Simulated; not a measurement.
# O6Hg3Cs6, r2SCAN: a self-consistent calculation at fixed positions

Program: an electronic-structure code (development build), plane waves with its own PAW datasets. The cell is a slab in vacuum. It was generated, and needn't be a real material.

## Input

Lengths are in Å, energies in eV and positions fractional. Keys for the starting density, mixing and convergence are left out.

```yaml
crystal:
  lattice:
    - [4.33991, 0.0, 0.0]
    - [2.155513, -7.579504, 0.0]
    - [0.0, 0.0, 21.939568]
  atoms:
    - { symbol: O, position: [0.074819, 0.840478, 0.123178] }
    - { symbol: O, position: [0.003889, 0.007684, 0.301553] }
    - { symbol: O, position: [0.924293, 0.167571, 0.498706] }
    - { symbol: O, position: [0.821366, 0.355434, 0.068705] }
    - { symbol: O, position: [0.740616, 0.495372, 0.263078] }
    - { symbol: O, position: [0.639267, 0.670894, 0.445904] }
    - { symbol: Hg, position: [0.948235, 0.090447, 0.091621] }
    - { symbol: Hg, position: [0.860641, 0.269828, 0.282783] }
    - { symbol: Hg, position: [0.760421, 0.42279, 0.472072] }
    - { symbol: Cs, position: [0.287264, 0.458867, 0.167737] }
    - { symbol: Cs, position: [0.172653, 0.617282, 0.353282] }
    - { symbol: Cs, position: [0.127305, 0.789851, 0.530208] }
    - { symbol: Cs, position: [0.672279, 0.717149, 0.029543] }
    - { symbol: Cs, position: [0.546722, 0.873315, 0.217966] }
    - { symbol: Cs, position: [0.480478, 0.053479, 0.410881] }
kpoints:
  mp_grid: { grid: [4, 3, 1], shift: [0.0, 0.5, 0.0] }
magnetization:
  spin_polarized: false
scf:
  occupations: { method: fermi_dirac }
  lower_state_search: "off"
hamiltonian:
  pseudopotentials: { kind: paw }
  xc: r2scan
basis:
  ecutwfc: 500
```

## Result

- Free energy: -79009.7600 eV per cell, -5267.3173 eV per atom (its zero depends on the PAW datasets)
- Energy extrapolated to zero smearing: -79009.7599 eV per cell
- Valence electrons: 150
- k-points at the start of the run: 7
- Spin: not polarised

Electrons near each atom are the smooth valence density's integral over a sphere (radii in Å: O 0.95, Hg 1.40, Cs 1.40). The spheres may overlap, only waves up to 11 Å⁻¹ are summed, and the values aren't ionic charges.

| Atom | Electrons |
|---|---|
| O 1 | 5.58 |
| O 2 | 5.57 |
| O 3 | 5.54 |
| O 4 | 5.51 |
| O 5 | 5.79 |
| O 6 | 5.63 |
| Hg 7 | 18.72 |
| Hg 8 | 19.23 |
| Hg 9 | 18.83 |
| Cs 10 | 6.70 |
| Cs 11 | 6.71 |
| Cs 12 | 6.69 |
| Cs 13 | 6.68 |
| Cs 14 | 6.71 |
| Cs 15 | 6.70 |

Long-wave Fourier components of the smooth valence density, as its integral over the cell times exp(-iG·r), in electrons:

| h k l | d, Å | Re | Im |
|---|---|---|---|
| 0 0 1 | 21.940 | -17.9 | -82.0 |
| 0 0 2 | 10.970 | 17.2 | -6.39 |
| 0 1 0 | 7.580 | -3.46 | -16.9 |
| 0 0 3 | 7.313 | -17.0 | -22.2 |
| 0 1 1 | 7.164 | 2.68 | 2.23 |
| 0 1 -1 | 7.164 | 33.5 | 3.29 |
| 0 1 2 | 6.236 | -1.36 | -7.80 |
| 0 1 -2 | 6.236 | -6.09 | 21.7 |
| 0 0 4 | 5.485 | 22.0 | -18.8 |
| 0 1 3 | 5.263 | 6.37 | -7.63 |
| 0 1 -3 | 5.263 | 5.44 | 4.97 |
| 0 1 4 | 4.444 | -33.0 | -26.2 |
| 0 1 -4 | 4.444 | -6.01 | 6.61 |
| 0 0 5 | 4.388 | -45.6 | -30.4 |

This state isn't known to be the ground state.
